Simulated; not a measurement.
# Ag4Ge4Lu4, r2SCAN: a self-consistent calculation at fixed positions

Program: an electronic-structure code (development build), plane waves with its own PAW datasets. The cell is a known structure type with other elements put in, at an estimated volume. It was generated, and needn't be a real material.

## Input

Lengths are in Å, energies in eV and positions fractional. Keys for the starting density, mixing and convergence are left out.

```yaml
crystal:
  lattice:
    - [7.067674, 0.0, 0.0]
    - [0.0, 4.380909, 0.0]
    - [0.0, 0.0, 7.514097]
  atoms:
    - { symbol: Ag, position: [0.158, 0.25, 0.562] }
    - { symbol: Ag, position: [0.342, 0.75, 0.062] }
    - { symbol: Ag, position: [0.658, 0.25, 0.938] }
    - { symbol: Ag, position: [0.842, 0.75, 0.438] }
    - { symbol: Ge, position: [0.794, 0.25, 0.612] }
    - { symbol: Ge, position: [0.706, 0.75, 0.112] }
    - { symbol: Ge, position: [0.294, 0.25, 0.888] }
    - { symbol: Ge, position: [0.206, 0.75, 0.388] }
    - { symbol: Lu, position: [0.495, 0.25, 0.309] }
    - { symbol: Lu, position: [0.005, 0.75, 0.809] }
    - { symbol: Lu, position: [0.995, 0.25, 0.191] }
    - { symbol: Lu, position: [0.505, 0.75, 0.691] }
kpoints:
  mp_grid: { grid: [3, 4, 3], shift: [0.0, 0.0, 0.0] }
magnetization:
  spin_polarized: false
scf:
  occupations: { method: gaussian, width: 0.0993 }
  lower_state_search: "off"
hamiltonian:
  pseudopotentials: { kind: paw }
  xc: r2scan
basis:
  ecutwfc: 500
```

## Result

- Free energy: -106608.2386 eV per cell, -8884.0199 eV per atom (its zero depends on the PAW datasets)
- Energy extrapolated to zero smearing: -106608.2311 eV per cell
- Valence electrons: 232
- k-points at the start of the run: 12
- Spin: not polarised

Electrons near each atom are the smooth valence density's integral over a sphere (radii in Å: Ag 1.40, Ge 1.40, Lu 1.40). The spheres may overlap, only waves up to 11 Å⁻¹ are summed, and the values aren't ionic charges.

| Atom | Electrons |
|---|---|
| Ag 1 | 18.38 |
| Ag 2 | 18.38 |
| Ag 3 | 18.38 |
| Ag 4 | 18.38 |
| Ge 5 | 13.19 |
| Ge 6 | 13.19 |
| Ge 7 | 13.19 |
| Ge 8 | 13.19 |
| Lu 9 | 22.83 |
| Lu 10 | 22.83 |
| Lu 11 | 22.83 |
| Lu 12 | 22.83 |

Long-wave Fourier components of the smooth valence density, as the integral over the cell of the density times exp(-iG·r), in electrons:

| h k l | d, Å | Re | Im |
|---|---|---|---|
| 1 0 1 | 5.148 | -12.0 | 0.00 |
| 1 0 -1 | 5.148 | -12.0 | 0.00 |
| 0 1 1 | 3.785 | -21.4 | 0.00 |
| 0 1 -1 | 3.785 | 21.4 | 0.00 |
| 0 0 2 | 3.757 | -8.43 | 0.00 |
| 2 0 0 | 3.534 | 15.8 | 0.00 |
| 1 1 1 | 3.336 | 12.7 | 0.00 |
| 1 1 -1 | 3.336 | 12.7 | 0.00 |
| 1 -1 1 | 3.336 | -12.7 | 0.00 |
| 1 -1 -1 | 3.336 | -12.7 | 0.00 |
| 1 0 2 | 3.317 | 8.92 | 0.00 |
| 1 0 -2 | 3.317 | -8.92 | 0.00 |
| 2 0 1 | 3.198 | 8.78 | 0.00 |
| 2 0 -1 | 3.198 | -8.78 | 0.00 |

This state isn't known to be the ground state.
